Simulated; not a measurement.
# Yb4Si2O6, r2SCAN +U: a self-consistent calculation at fixed positions

Program: an electronic-structure code (development build), plane waves with its own PAW datasets. The cell is a known structure type with other elements put in, then strained and with its atoms displaced. It was generated, and needn't be a real material.

## Input

Lengths are in Å, energies in eV and positions fractional. Keys for the starting density, mixing and convergence are left out.

```yaml
crystal:
  lattice:
    - [0.101808, 6.058342, 0.09992]
    - [5.272877, -2.940682, -0.110594]
    - [0.060014, -0.08596, -5.219469]
  atoms:
    - { symbol: Yb, position: [0.504325, 0.352305, 0.986353] }
    - { symbol: Yb, position: [0.463049, 0.626596, 0.499357] }
    - { symbol: Yb, position: [0.171794, 0.619995, 0.986941] }
    - { symbol: Yb, position: [0.839472, 0.36608, 0.48533] }
    - { symbol: Si, position: [0.191507, 0.011531, 0.52482] }
    - { symbol: Si, position: [0.817885, 0.000291, 0.006513] }
    - { symbol: O, position: [0.466513, 0.289796, 0.595937] }
    - { symbol: O, position: [0.544062, 0.704876, 0.123217] }
    - { symbol: O, position: [0.180941, 0.749176, 0.588974] }
    - { symbol: O, position: [0.831988, 0.300343, 0.074247] }
    - { symbol: O, position: [0.130612, 0.998317, 0.106851] }
    - { symbol: O, position: [0.875905, 0.995013, 0.661794] }
kpoints:
  mp_grid: { grid: [4, 4, 4], shift: [0.5, 0.5, 0.5] }
magnetization:
  spin_polarized: false
scf:
  occupations: { method: fermi_dirac }
hamiltonian:
  pseudopotentials: { kind: paw }
  xc: r2scan
  hubbard:
    projectors: all-electron-ortho-atomic
    sites: [{ species: Yb, l: f, u_eff: 3.12 }]
basis:
  ecutwfc: 500
```

## Result

- Free energy: -59918.3878 eV per cell, -4993.1990 eV per atom (its zero depends on the PAW datasets)
- Energy extrapolated to zero smearing: -59918.2833 eV per cell
- Valence electrons: 140
- k-points at the start of the run: 32
- Spin: not polarised

Electrons near each atom are the smooth valence density's integral over a sphere (radii in Å: Yb 1.40, Si 1.40, O 0.95). The spheres may overlap, only waves up to 11 Å⁻¹ are summed, and the values aren't ionic charges.

| Atom | Electrons |
|---|---|
| Yb 1 | 22.59 |
| Yb 2 | 22.66 |
| Yb 3 | 22.56 |
| Yb 4 | 22.40 |
| Si 5 | 4.99 |
| Si 6 | 4.29 |
| O 7 | 5.93 |
| O 8 | 5.87 |
| O 9 | 5.96 |
| O 10 | 5.86 |
| O 11 | 5.65 |
| O 12 | 5.69 |

Eigenvalues of the Hubbard occupation matrices (for one spin):

- Yb 1 4f: 0.96 0.99 0.99 0.99 0.99 1.00 1.00
- Yb 2 4f: 0.95 0.99 0.99 0.99 0.99 1.00 1.00
- Yb 3 4f: 0.96 0.99 0.99 0.99 0.99 0.99 1.00
- Yb 4 4f: 0.97 0.99 0.99 0.99 1.00 1.00 1.00

Long-wave Fourier components of the smooth valence density, as its integral over the cell times exp(-iG·r), in electrons:

| h k l | d, Å | Re | Im |
|---|---|---|---|
| 1 0 0 | 5.340 | -16.2 | -5.17 |
| 0 1 0 | 5.320 | -44.8 | -2.88 |
| 0 0 1 | 5.216 | 1.07 | 2.74 |
| 1 -1 0 | 5.186 | -12.5 | 2.41 |
| 0 1 1 | 3.770 | 0.92 | -1.18 |
| 1 0 -1 | 3.765 | -3.35 | -19.1 |
| 1 -1 -1 | 3.754 | -0.81 | -15.8 |
| 1 0 1 | 3.699 | 3.85 | -19.5 |
| 0 1 -1 | 3.681 | 0.47 | -3.88 |
| 1 -1 1 | 3.606 | 4.53 | -13.1 |
| 1 1 0 | 3.107 | 48.3 | 2.86 |
| 2 -1 0 | 3.027 | -37.5 | -1.03 |
| 1 -2 0 | 3.016 | 49.7 | -4.91 |
| 1 1 1 | 2.673 | -19.4 | 38.6 |

This state isn't known to be the ground state.
